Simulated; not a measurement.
# Ga2H2Sr, PBE: a self-consistent calculation at fixed positions

Program: an electronic-structure code (development build), plane waves with its own PAW datasets. The cell is strained, with displaced atoms. It was generated, and needn't be a real material.

## Input

Lengths are in Å, energies in eV and positions fractional. Keys for the starting density, mixing and convergence are left out.

```yaml
crystal:
  lattice:
    - [2.212481, 3.845817, -0.039082]
    - [-2.112663, 3.788187, -0.059913]
    - [0.022281, -0.061134, 4.773959]
  atoms:
    - { symbol: Ga, position: [0.329174, 0.351436, 0.453307] }
    - { symbol: Ga, position: [0.678816, 0.675097, 0.536685] }
    - { symbol: H, position: [0.303244, 0.343312, 0.116095] }
    - { symbol: H, position: [0.668222, 0.674538, 0.888384] }
    - { symbol: Sr, position: [0.991692, 0.999177, 0.013407] }
kpoints:
  mp_grid: { grid: [5, 5, 4], shift: [0.0, 0.0, 0.0] }
magnetization:
  spin_polarized: false
scf:
  occupations: { method: fermi_dirac, width: 0.0292 }
  lower_state_search: "off"
hamiltonian:
  pseudopotentials: { kind: paw }
  xc: pbe
basis:
  ecutwfc: 420
```

## Result

- Free energy: -11143.9357 eV per cell, -2228.7871 eV per atom (its zero depends on the PAW datasets)
- Energy extrapolated to zero smearing: -11143.9345 eV per cell
- Valence electrons: 38
- k-points at the start of the run: 51
- Spin: not polarised

Electrons near each atom are the smooth valence density's integral over a sphere (radii in Å: Ga 1.40, H 0.66, Sr 1.40). The spheres may overlap, only waves up to 11 Å⁻¹ are summed, and the values aren't ionic charges.

| Atom | Electrons |
|---|---|
| Ga 1 | 12.33 |
| Ga 2 | 12.27 |
| H 3 | 0.69 |
| H 4 | 0.67 |
| Sr 5 | 8.04 |

Long-wave Fourier components of the smooth valence density, as its integral over the cell times exp(-iG·r), in electrons:

| h k l | d, Å | Re | Im |
|---|---|---|---|
| 0 0 1 | 4.773 | -13.2 | -1.29 |
| 1 1 0 | 3.815 | -5.62 | 1.46 |
| 1 0 0 | 3.805 | -4.11 | 0.48 |
| 0 1 0 | 3.720 | -5.67 | 0.96 |
| 1 1 -1 | 3.018 | 8.24 | -0.11 |
| 1 0 -1 | 2.981 | 17.0 | -0.03 |
| 1 0 1 | 2.969 | 7.05 | -0.21 |
| 0 1 -1 | 2.965 | 17.8 | -1.11 |
| 1 1 1 | 2.943 | 17.6 | -1.13 |
| 0 1 1 | 2.904 | 8.22 | -0.52 |
| 0 0 2 | 2.386 | 17.2 | 0.30 |
| 2 1 0 | 2.218 | 18.6 | -1.53 |
| 1 2 0 | 2.167 | 18.1 | -2.64 |
| 1 -1 0 | 2.162 | 18.3 | 1.13 |

This state isn't known to be the ground state.
